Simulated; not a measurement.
# Fe2O2Cl2, r2SCAN: a self-consistent calculation at fixed positions

Program: an electronic-structure code (development build), plane waves with its own PAW datasets. The cell is a slab in vacuum. It was generated, and needn't be a real material.

## Input

Lengths are in Å, energies in eV and positions fractional. Keys for the starting density, mixing and convergence are left out.

```yaml
crystal:
  lattice:
    - [3.286265, 0.0, 0.0]
    - [-0.063596, 7.224676, 0.0]
    - [0.0, 0.0, 19.12639767]
  atoms:
    - { symbol: Fe, position: [0.507278, 0.105777, 0.44441197], spin: 4.0 }
    - { symbol: Fe, position: [0.038745, 0.907647, 0.55475606], spin: -4.0 }
    - { symbol: O, position: [0.01027, 0.911536, 0.45222125], spin: 0.0 }
    - { symbol: O, position: [0.519398, 0.084333, 0.53815262], spin: 0.0 }
    - { symbol: Cl, position: [0.01336, 0.305665, 0.45911987], spin: 0.0 }
    - { symbol: Cl, position: [0.491251, 0.694735, 0.55558803], spin: 0.0 }
kpoints:
  mp_grid: { grid: [6, 3, 1], shift: [0.0, 0.0, 0.0] }
magnetization:
  spin_polarized: true
scf:
  occupations: { method: fermi_dirac }
hamiltonian:
  pseudopotentials: { kind: paw }
  xc: r2scan
efield:
  axis: 3
  dipole_correction: true
  amplitude: -0.19
basis:
  ecutwfc: 500
```

## Result

- Free energy: -12275.4644 eV per cell, -2045.9107 eV per atom (its zero depends on the PAW datasets)
- Energy extrapolated to zero smearing: -12275.4629 eV per cell
- Valence electrons: 58
- k-points at the start of the run: 10
- Spin: collinear
- Total spin moment of the cell: about 0.0 μB

Electrons near each atom are the smooth valence density's integral over a sphere (radii in Å: Fe 1.40, O 0.95, Cl 1.28). The spheres may overlap, only waves up to 11 Å⁻¹ are summed, and the values aren't ionic charges. The spin moments are the program's own, from other spheres that don't overlap.

| Atom | Electrons | Spin moment, μB |
|---|---|---|
| Fe 1 | 15.82 | 3.48 |
| Fe 2 | 15.55 | -3.61 |
| O 3 | 5.58 | -0.09 |
| O 4 | 5.69 | 0.05 |
| Cl 5 | 6.38 | 0.15 |
| Cl 6 | 6.34 | -0.14 |

Long-wave Fourier components of the smooth valence density, as the integral over the cell of the density times exp(-iG·r), in electrons:

| h k l | d, Å | Re | Im |
|---|---|---|---|
| 0 0 1 | 19.126 | -54.4 | 0.20 |
| 0 0 2 | 9.563 | 44.3 | -0.28 |
| 0 1 0 | 7.225 | 29.4 | -0.80 |
| 0 1 1 | 6.759 | -35.1 | 0.68 |
| 0 1 -1 | 6.759 | -20.1 | 1.22 |
| 0 0 3 | 6.375 | -29.9 | 0.19 |
| 0 1 2 | 5.765 | 36.3 | -0.93 |
| 0 1 -2 | 5.765 | 9.14 | -1.74 |
| 0 0 4 | 4.782 | 13.8 | 0.02 |
| 0 1 3 | 4.780 | -32.7 | 1.45 |
| 0 1 -3 | 4.780 | 1.78 | 2.12 |
| 0 1 4 | 3.987 | 25.1 | -2.06 |
| 0 1 -4 | 3.987 | -11.0 | -2.15 |
| 0 0 5 | 3.825 | 1.43 | -0.22 |

This state isn't known to be the ground state.
